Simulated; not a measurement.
# CH3, PBE: a self-consistent calculation at fixed positions

Program: an electronic-structure code (development build), plane waves with its own PAW datasets. The system is an isolated atom, molecule or cluster in a periodic box.

## Input

Lengths are in Å, energies in eV and positions fractional. Keys for the starting density, mixing and convergence are left out.

```yaml
crystal:
  lattice:
    - [10.140651, 0.0, 0.0]
    - [0.0, 10.754328, 0.0]
    - [0.0, 0.0, 9.844054]
  atoms:
    - { symbol: C, position: [0.540814534, 0.502960341, 0.512731473], spin: 1.0 }
    - { symbol: H, position: [0.527954834, 0.418693258, 0.460766472], spin: 0.0 }
    - { symbol: H, position: [0.430019438, 0.522805353, 0.550876483], spin: 0.0 }
    - { symbol: H, position: [0.569980562, 0.581306742, 0.449123517], spin: 0.0 }
kpoints:
  mp_grid: { grid: [1, 1, 1], shift: [0.0, 0.0, 0.0] }
magnetization:
  spin_polarized: true
scf:
  occupations: { method: fermi_dirac, width: 0.0646 }
hamiltonian:
  pseudopotentials: { kind: paw }
  xc: pbe
basis:
  ecutwfc: 420
```

## Result

- Free energy: -296.7349 eV per cell, -74.1837 eV per atom (its zero depends on the PAW datasets)
- Energy extrapolated to zero smearing: -296.7349 eV per cell
- Valence electrons: 7
- k-points at the start of the run: 1
- Spin: collinear
- Total spin moment of the cell: about 1.0 μB

Electrons near each atom are the smooth valence density's integral over a sphere (radii in Å: C 1.06, H 0.66). The spheres may overlap, only waves up to 11 Å⁻¹ are summed, and the values aren't ionic charges. The spin moments are the program's own, from other spheres that don't overlap.

| Atom | Electrons | Spin moment, μB |
|---|---|---|
| C 1 | 4.11 | 0.16 |
| H 2 | 0.92 | 0.00 |
| H 3 | 0.75 | 0.00 |
| H 4 | 0.86 | 0.00 |

Long-wave Fourier components of the smooth valence density, as its integral over the cell times exp(-iG·r), in electrons:

| h k l | d, Å | Re | Im |
|---|---|---|---|
| 0 1 0 | 10.754 | -6.48 | 0.21 |
| 1 0 0 | 10.141 | -6.36 | 1.17 |
| 0 0 1 | 9.844 | -6.52 | 0.13 |
| 1 1 0 | 7.378 | 5.83 | -1.21 |
| 1 -1 0 | 7.378 | 5.95 | -0.91 |
| 0 1 1 | 7.261 | 6.02 | -0.35 |
| 0 1 -1 | 7.261 | 6.06 | -0.02 |
| 1 0 1 | 7.063 | 6.11 | -1.21 |
| 1 0 -1 | 7.063 | 5.75 | -0.99 |
| 1 1 1 | 5.904 | -5.58 | 1.32 |
| 1 1 -1 | 5.904 | -5.31 | 0.94 |
| 1 -1 1 | 5.904 | -5.74 | 0.96 |
| 1 -1 -1 | 5.904 | -5.37 | 0.76 |
| 0 2 0 | 5.377 | 5.15 | -0.36 |

This state isn't known to be the ground state.
